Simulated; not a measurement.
# O10Dy3, PBE: a self-consistent calculation at fixed positions

Program: an electronic-structure code (development build), plane waves with its own PAW datasets. The system is an isolated atom, molecule or cluster in a periodic box.

## Input

Lengths are in Å, energies in eV and positions fractional. Keys for the starting density, mixing and convergence are left out.

```yaml
crystal:
  lattice:
    - [14.402299, 0.0, 0.0]
    - [0.0, 14.402299, 0.0]
    - [0.0, 0.0, 14.402299]
  atoms:
    - { symbol: O, position: [0.5, 0.5, 0.5] }
    - { symbol: Dy, position: [0.425335081, 0.594605504, 0.406325729] }
    - { symbol: Dy, position: [0.532311366, 0.384371051, 0.593674271] }
    - { symbol: O, position: [0.457646446, 0.710234453, 0.5] }
    - { symbol: O, position: [0.36136779, 0.478976555, 0.331386312] }
    - { symbol: O, position: [0.457646446, 0.289765547, 0.5] }
    - { symbol: O, position: [0.57532036, 0.478976555, 0.706083396] }
    - { symbol: Dy, position: [0.637102848, 0.489488277, 0.406325729] }
    - { symbol: O, position: [0.562437929, 0.584093781, 0.312651458] }
    - { symbol: O, position: [0.701070139, 0.605117227, 0.481265146] }
    - { symbol: O, position: [0.680111843, 0.394882773, 0.518734854] }
    - { symbol: O, position: [0.596278657, 0.268742102, 0.668613688] }
    - { symbol: O, position: [0.382326086, 0.689211008, 0.293916604] }
kpoints:
  mp_grid: { grid: [1, 1, 1], shift: [0.0, 0.0, 0.0] }
magnetization:
  spin_polarized: false
scf:
  occupations: { method: gaussian, width: 0.1753 }
  lower_state_search: "off"
hamiltonian:
  pseudopotentials: { kind: paw }
  xc: pbe
basis:
  ecutwfc: 420
```

## Result

- Free energy: -37458.0096 eV per cell, -2881.3854 eV per atom (its zero depends on the PAW datasets)
- Energy extrapolated to zero smearing: -37457.3940 eV per cell
- Valence electrons: 120
- k-points at the start of the run: 1
- Spin: not polarised

Electrons near each atom are the smooth valence density's integral over a sphere (radii in Å: O 0.95, Dy 1.40). The spheres may overlap, only waves up to 11 Å⁻¹ are summed, and the values aren't ionic charges.

| Atom | Electrons |
|---|---|
| O 1 | 5.54 |
| Dy 2 | 18.00 |
| Dy 3 | 17.99 |
| O 4 | 5.25 |
| O 5 | 5.26 |
| O 6 | 5.26 |
| O 7 | 5.24 |
| Dy 8 | 17.94 |
| O 9 | 5.38 |
| O 10 | 5.27 |
| O 11 | 5.38 |
| O 12 | 5.24 |
| O 13 | 5.23 |

Long-wave Fourier components of the smooth valence density, as its integral over the cell times exp(-iG·r), in electrons:

| h k l | d, Å | Re | Im |
|---|---|---|---|
| 0 0 1 | 14.402 | -89.2 | -16.1 |
| 0 1 0 | 14.402 | -87.6 | -2.07 |
| 1 0 0 | 14.402 | -94.6 | 17.6 |
| 0 1 1 | 10.184 | 91.5 | 20.3 |
| 0 1 -1 | 10.184 | 39.2 | -13.3 |
| 1 0 1 | 10.184 | 59.3 | -6.72 |
| 1 0 -1 | 10.184 | 80.3 | -24.9 |
| 1 1 0 | 10.184 | 81.2 | -13.8 |
| 1 -1 0 | 10.184 | 54.1 | -20.1 |
| 1 1 1 | 8.315 | -76.1 | 1.24 |
| 1 1 -1 | 8.315 | -40.1 | 20.8 |
| 1 -1 1 | 8.315 | -14.9 | 8.24 |
| 1 -1 -1 | 8.315 | -68.0 | 29.8 |
| 0 0 2 | 7.201 | 29.3 | 20.4 |

This state isn't known to be the ground state.
